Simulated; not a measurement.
# Tl4Ca2O7, PBE: a self-consistent calculation at fixed positions

Program: an electronic-structure code (development build), plane waves with its own PAW datasets. The cell is a crystal's, with a point defect. It was generated, and needn't be a real material.

## Input

Lengths are in Å, energies in eV and positions fractional. Keys for the starting density, mixing and convergence are left out.

```yaml
crystal:
  lattice:
    - [3.364132, -0.015087, 0.065897]
    - [1.707068, -5.631589, 0.005334]
    - [-0.207649, -0.052508, -10.581381]
  atoms:
    - { symbol: Tl, position: [0.45324, 0.278311, 0.930426] }
    - { symbol: Tl, position: [0.646111, 0.731589, 0.432494] }
    - { symbol: Tl, position: [0.614262, 0.763491, 0.076842] }
    - { symbol: Tl, position: [0.351441, 0.275473, 0.588964] }
    - { symbol: Ca, position: [0.13578, 0.70861, 0.759022] }
    - { symbol: Ca, position: [0.954341, 0.225296, 0.249952] }
    - { symbol: O, position: [0.289166, 0.476001, 0.377081] }
    - { symbol: O, position: [0.711368, 0.571812, 0.882977] }
    - { symbol: O, position: [0.742504, 0.601906, 0.636752] }
    - { symbol: O, position: [0.310786, 0.431827, 0.105786] }
    - { symbol: O, position: [0.016791, 0.974807, 0.999679] }
    - { symbol: O, position: [0.922664, 0.994068, 0.486346] }
    - { symbol: O, position: [0.495527, 0.963146, 0.225196] }
kpoints:
  mp_grid: { grid: [6, 3, 2], shift: [0.0, 0.5, 0.0] }
magnetization:
  spin_polarized: false
scf:
  occupations: { method: fermi_dirac }
  lower_state_search: "off"
hamiltonian:
  pseudopotentials: { kind: paw }
  xc: pbe
basis:
  ecutwfc: 420
```

## Result

- Free energy: -53379.0479 eV per cell, -4106.0806 eV per atom (its zero depends on the PAW datasets)
- Energy extrapolated to zero smearing: -53379.0237 eV per cell
- Valence electrons: 114
- k-points at the start of the run: 20
- Spin: not polarised

Electrons near each atom are the smooth valence density's integral over a sphere (radii in Å: Tl 1.40, Ca 1.40, O 0.95). The spheres may overlap, only waves up to 11 Å⁻¹ are summed, and the values aren't ionic charges.

| Atom | Electrons |
|---|---|
| Tl 1 | 11.37 |
| Tl 2 | 11.32 |
| Tl 3 | 11.51 |
| Tl 4 | 11.19 |
| Ca 5 | 8.82 |
| Ca 6 | 8.65 |
| O 7 | 5.55 |
| O 8 | 5.62 |
| O 9 | 5.64 |
| O 10 | 5.59 |
| O 11 | 5.60 |
| O 12 | 5.55 |
| O 13 | 5.72 |

Long-wave Fourier components of the smooth valence density, as its integral over the cell times exp(-iG·r), in electrons:

| h k l | d, Å | Re | Im |
|---|---|---|---|
| 0 0 1 | 10.575 | 2.79 | -4.74 |
| 0 1 0 | 5.624 | -8.34 | 4.97 |
| 0 0 2 | 5.287 | 14.7 | -1.83 |
| 0 1 1 | 4.986 | -0.48 | -11.4 |
| 0 1 -1 | 4.944 | 3.19 | 9.22 |
| 0 1 2 | 3.872 | 1.71 | -2.36 |
| 0 1 -2 | 3.833 | 4.62 | 3.86 |
| 0 0 3 | 3.525 | 0.96 | 2.03 |
| 1 1 0 | 3.229 | -10.0 | 4.26 |
| 1 0 0 | 3.213 | -12.0 | 1.69 |
| 1 1 -1 | 3.119 | 13.4 | -3.74 |
| 1 0 -1 | 3.110 | -6.79 | -3.29 |
| 1 1 1 | 3.059 | -4.81 | 3.16 |
| 1 0 1 | 3.040 | -2.32 | 1.65 |

This state isn't known to be the ground state.
